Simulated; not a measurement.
# Ni4V2Sn2, PBE: a self-consistent calculation at fixed positions

Program: an electronic-structure code (development build), plane waves with its own PAW datasets. The cell is a slab in vacuum. It was generated, and needn't be a real material.

## Input

Lengths are in Å, energies in eV and positions fractional. Keys for the starting density, mixing and convergence are left out.

```yaml
crystal:
  lattice:
    - [4.209775, 0.0, 0.0]
    - [2.13199, -3.782667, 0.0]
    - [0.0, 0.0, 23.12316731]
  atoms:
    - { symbol: Ni, position: [0.281829, 0.28188, 0.3675967] }
    - { symbol: Ni, position: [0.610266, 0.64323, 0.5183542] }
    - { symbol: Ni, position: [0.951551, 0.979064, 0.44336767] }
    - { symbol: Ni, position: [0.256496, 0.311263, 0.59446981] }
    - { symbol: V, position: [0.601511, 0.627165, 0.40443884] }
    - { symbol: V, position: [0.919939, 0.981587, 0.55509346] }
    - { symbol: Sn, position: [0.267906, 0.314602, 0.48289234] }
    - { symbol: Sn, position: [0.575669, 0.660865, 0.6324033] }
kpoints:
  mp_grid: { grid: [5, 5, 1], shift: [0.0, 0.5, 0.0] }
magnetization:
  spin_polarized: false
scf:
  occupations: { method: fermi_dirac }
  lower_state_search: "off"
hamiltonian:
  pseudopotentials: { kind: paw }
  xc: pbe
efield:
  axis: 3
  dipole_correction: true
basis:
  ecutwfc: 420
```

## Result

- Free energy: -41229.4851 eV per cell, -5153.6856 eV per atom (its zero depends on the PAW datasets)
- Energy extrapolated to zero smearing: -41229.3167 eV per cell
- Valence electrons: 126
- k-points at the start of the run: 13
- Spin: not polarised

Electrons near each atom are the smooth valence density's integral over a sphere (radii in Å: Ni 1.38, V 1.40, Sn 1.40). The spheres may overlap, only waves up to 11 Å⁻¹ are summed, and the values aren't ionic charges.

| Atom | Electrons |
|---|---|
| Ni 1 | 17.30 |
| Ni 2 | 17.87 |
| Ni 3 | 17.70 |
| Ni 4 | 17.73 |
| V 5 | 11.97 |
| V 6 | 12.13 |
| Sn 7 | 12.59 |
| Sn 8 | 12.31 |

Long-wave Fourier components of the smooth valence density, as its integral over the cell times exp(-iG·r), in electrons:

| h k l | d, Å | Re | Im |
|---|---|---|---|
| 0 0 1 | 23.123 | -107 | -1.56 |
| 0 0 2 | 11.562 | 61.4 | 1.87 |
| 0 0 3 | 7.708 | -12.4 | -0.46 |
| 0 0 4 | 5.781 | -18.0 | -1.91 |
| 0 0 5 | 4.625 | 22.5 | 3.49 |
| 0 0 6 | 3.854 | -9.03 | -2.71 |
| 0 1 0 | 3.783 | -9.09 | -7.57 |
| 0 1 1 | 3.733 | -1.41 | 0.88 |
| 0 1 -1 | 3.733 | 12.9 | 8.10 |
| 1 1 0 | 3.690 | -12.4 | -5.24 |
| 1 0 0 | 3.667 | -9.50 | -10.3 |
| 1 1 1 | 3.644 | 12.5 | 5.17 |
| 1 1 -1 | 3.644 | 2.35 | 3.01 |
| 1 0 1 | 3.622 | 1.18 | 2.50 |

This state isn't known to be the ground state.
